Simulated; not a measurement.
# Br8Pa2, a composed functional: a self-consistent calculation at fixed positions

Program: an electronic-structure code (development build), plane waves with its own PAW datasets. The cell is a known structure type with other elements put in, at an estimated volume. It was generated, and needn't be a real material.

## Input

Lengths are in Å, energies in eV and positions fractional. Keys for the starting density, mixing and convergence are left out.

```yaml
crystal:
  lattice:
    - [-4.396679, 4.396679, 3.926413]
    - [4.396679, -4.396679, 3.926413]
    - [4.396679, 4.396679, -3.926413]
  atoms:
    - { symbol: Br, position: [0.352, 0.795, 0.557] }
    - { symbol: Br, position: [0.795, 0.738, 0.443] }
    - { symbol: Br, position: [0.738, 0.795, 0.943] }
    - { symbol: Br, position: [0.795, 0.352, 0.057] }
    - { symbol: Br, position: [0.648, 0.205, 0.443] }
    - { symbol: Br, position: [0.205, 0.648, 0.943] }
    - { symbol: Br, position: [0.262, 0.205, 0.057] }
    - { symbol: Br, position: [0.205, 0.262, 0.557] }
    - { symbol: Pa, position: [0.125, 0.875, 0.25] }
    - { symbol: Pa, position: [0.875, 0.125, 0.75] }
kpoints:
  mp_grid: { grid: [2, 2, 2], shift: [0, 0, 0] }
magnetization:
  spin_polarized: false
scf:
  occupations: { method: fermi_dirac }
hamiltonian:
  pseudopotentials: { kind: paw }
  xc:
    exchange: hjs_pbesol
    correlation: pbesol
    exx: { coeff: 0.265, omega: 0.243 }
basis:
  ecutwfc: 420
```

## Result

The hybrid ran on the mesh above. Its free energy and density were then corrected to a 3×3×3 mesh, by adding the change that a PBEsol run showed between the two meshes.

- Free energy: -49066.2213 eV per cell, -4906.6221 eV per atom (its zero depends on the PAW datasets)
- Valence electrons: 82
- k-points at the start of the run: 4
- Spin: not polarised

Electrons near each atom are the smooth valence density's integral over a sphere (radii in Å: Br 1.40, Pa 1.40). The spheres may overlap, only waves up to 11 Å⁻¹ are summed, and the values aren't ionic charges.

| Atom | Electrons |
|---|---|
| Br 1 | 6.15 |
| Br 2 | 6.15 |
| Br 3 | 6.15 |
| Br 4 | 6.15 |
| Br 5 | 6.15 |
| Br 6 | 6.15 |
| Br 7 | 6.15 |
| Br 8 | 6.15 |
| Pa 9 | 9.56 |
| Pa 10 | 9.56 |

Long-wave Fourier components of the smooth valence density, as its integral over the cell times exp(-iG·r), in electrons:

| h k l | d, Å | Re | Im |
|---|---|---|---|
| 0 1 0 | 5.857 | 12.0 | 0.00 |
| 0 1 -1 | 5.857 | -12.0 | 0.00 |
| 1 0 0 | 5.857 | 12.0 | 0.00 |
| 1 0 -1 | 5.857 | 12.0 | 0.00 |
| 1 -1 1 | 4.397 | -19.5 | 0.00 |
| 1 -1 -1 | 4.397 | 19.5 | 0.00 |
| 0 1 1 | 3.516 | 0.30 | 0.00 |
| 0 1 -2 | 3.516 | -0.30 | 0.00 |
| 1 0 1 | 3.516 | -0.30 | 0.00 |
| 1 0 -2 | 3.516 | -0.30 | 0.00 |
| 1 -2 0 | 3.516 | -0.30 | 0.00 |
| 1 -2 1 | 3.516 | -0.30 | 0.00 |
| 2 -1 0 | 3.516 | -0.30 | 0.00 |
| 2 -1 -1 | 3.516 | 0.30 | 0.00 |

This state isn't known to be the ground state.
